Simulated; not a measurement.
# PdBi2O4I, a composed functional: a self-consistent calculation at fixed positions

Program: an electronic-structure code (development build), plane waves with its own PAW datasets. The cell is a known structure type with other elements put in, at an estimated volume. It was generated, and needn't be a real material.

## Input

Lengths are in Å, energies in eV and positions fractional. Keys for the starting density, mixing and convergence are left out.

```yaml
crystal:
  lattice:
    - [3.859971, 0.0, 0.0]
    - [0.0, 3.859971, 0.0]
    - [0.0, 0.0, 9.315642]
  atoms:
    - { symbol: Pd, position: [0.0, 0.0, 0.0] }
    - { symbol: Bi, position: [0.5, 0.5, 0.7344] }
    - { symbol: Bi, position: [0.5, 0.5, 0.2656] }
    - { symbol: O, position: [0.5, 0.0, 0.847] }
    - { symbol: O, position: [0.0, 0.5, 0.847] }
    - { symbol: O, position: [0.5, 0.0, 0.153] }
    - { symbol: O, position: [0.0, 0.5, 0.153] }
    - { symbol: I, position: [0.0, 0.0, 0.5] }
kpoints:
  mp_grid: { grid: [3, 3, 1], shift: [0, 0, 0] }
magnetization:
  spin_polarized: false
scf:
  occupations: { method: fermi_dirac }
hamiltonian:
  pseudopotentials: { kind: paw }
  xc:
    exchange: pbe
    correlation: pbe
    exx: [{ coeff: 0.215, omega: 0.861 }, { coeff: 0.075 }]
basis:
  ecutwfc: 420
```

## Result

The hybrid ran on the mesh above. Its free energy and density were then corrected to a 5×5×2 mesh, by adding the change that a PBE run showed between the two meshes.

- Free energy: -41550.6849 eV per cell, -5193.8356 eV per atom (its zero depends on the PAW datasets)
- Valence electrons: 89
- k-points at the start of the run: 3
- Spin: not polarised

Electrons near each atom are the smooth valence density's integral over a sphere (radii in Å: Pd 1.40, Bi 1.40, O 0.95, I 1.40). The spheres may overlap, only waves up to 11 Å⁻¹ are summed, and the values aren't ionic charges.

| Atom | Electrons |
|---|---|
| Pd 1 | 16.77 |
| Bi 2 | 12.80 |
| Bi 3 | 12.80 |
| O 4 | 5.60 |
| O 5 | 5.60 |
| O 6 | 5.60 |
| O 7 | 5.60 |
| I 8 | 15.16 |

Long-wave Fourier components of the smooth valence density, as its integral over the cell times exp(-iG·r), in electrons:

| h k l | d, Å | Re | Im |
|---|---|---|---|
| 0 0 1 | 9.316 | 11.8 | 0.00 |
| 0 0 2 | 4.658 | -0.73 | 0.00 |
| 0 1 0 | 3.860 | 6.25 | 0.00 |
| 1 0 0 | 3.860 | 6.25 | 0.00 |
| 0 1 1 | 3.566 | 3.28 | 0.00 |
| 0 1 -1 | 3.566 | 3.28 | 0.00 |
| 1 0 1 | 3.566 | 3.28 | 0.00 |
| 1 0 -1 | 3.566 | 3.28 | 0.00 |
| 0 0 3 | 3.105 | -11.3 | 0.00 |
| 0 1 2 | 2.972 | 36.7 | 0.00 |
| 0 1 -2 | 2.972 | 36.7 | 0.00 |
| 1 0 2 | 2.972 | 36.7 | 0.00 |
| 1 0 -2 | 2.972 | 36.7 | 0.00 |
| 1 1 0 | 2.729 | 17.3 | 0.00 |

This state isn't known to be the ground state.
